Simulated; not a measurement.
# K2As2Sn2, PBE: a self-consistent calculation at fixed positions

Program: an electronic-structure code (development build), plane waves with its own PAW datasets. The cell matches entry 1540290 of the Crystallography Open Database, at 1.045 times its volume per atom.

## Input

Lengths are in Å, energies in eV and positions fractional. Keys for the starting density, mixing and convergence are left out.

```yaml
crystal:
  lattice:
    - [4.164357, 0.0, 0.0]
    - [-2.082179, 3.606444, 0.0]
    - [0.0, 0.0, 13.036452]
  atoms:
    - { symbol: K, position: [0.3333, 0.6667, 0.0] }
    - { symbol: K, position: [0.6666, 0.3333, 0.5] }
    - { symbol: As, position: [0.3333, 0.6667, 0.6709] }
    - { symbol: As, position: [0.6666, 0.3333, 0.1709] }
    - { symbol: Sn, position: [0.0, 0.0, 0.2742] }
    - { symbol: Sn, position: [0.0, 0.0, 0.7742] }
kpoints:
  mp_grid: { grid: [5, 5, 2], shift: [0.0, 0.0, 0.5] }
magnetization:
  spin_polarized: false
scf:
  occupations: { method: fermi_dirac, width: 0.0867 }
  lower_state_search: "off"
hamiltonian:
  pseudopotentials: { kind: paw }
  xc: pbe
basis:
  ecutwfc: 420
```

## Result

- Free energy: -24838.6400 eV per cell, -4139.7733 eV per atom (its zero depends on the PAW datasets)
- Energy extrapolated to zero smearing: -24838.6395 eV per cell
- Valence electrons: 76
- k-points at the start of the run: 15
- Spin: not polarised

Electrons near each atom are the smooth valence density's integral over a sphere (radii in Å: K 1.40, As 1.40, Sn 1.40). The spheres may overlap, only waves up to 11 Å⁻¹ are summed, and the values aren't ionic charges.

| Atom | Electrons |
|---|---|
| K 1 | 7.85 |
| K 2 | 7.85 |
| As 3 | 14.03 |
| As 4 | 14.03 |
| Sn 5 | 12.19 |
| Sn 6 | 12.19 |

Long-wave Fourier components of the smooth valence density, as its integral over the cell times exp(-iG·r), in electrons:

| h k l | d, Å | Re | Im |
|---|---|---|---|
| 0 0 2 | 6.518 | -22.9 | -15.6 |
| 0 1 0 | 3.606 | 1.75 | 0.00 |
| 1 0 0 | 3.606 | 1.74 | -0.01 |
| 1 -1 0 | 3.606 | 1.74 | -0.01 |
| 0 1 1 | 3.476 | -16.9 | 0.69 |
| 0 1 -1 | 3.476 | 16.9 | 0.69 |
| 1 0 1 | 3.476 | 16.9 | -0.69 |
| 1 0 -1 | 3.476 | -16.9 | -0.70 |
| 1 -1 1 | 3.476 | -16.9 | 0.69 |
| 1 -1 -1 | 3.476 | 16.9 | 0.70 |
| 0 0 4 | 3.259 | 16.2 | 9.28 |
| 0 1 2 | 3.156 | -15.8 | 14.0 |
| 0 1 -2 | 3.156 | -15.8 | -14.0 |
| 1 0 2 | 3.156 | -15.8 | 14.0 |

This state isn't known to be the ground state.
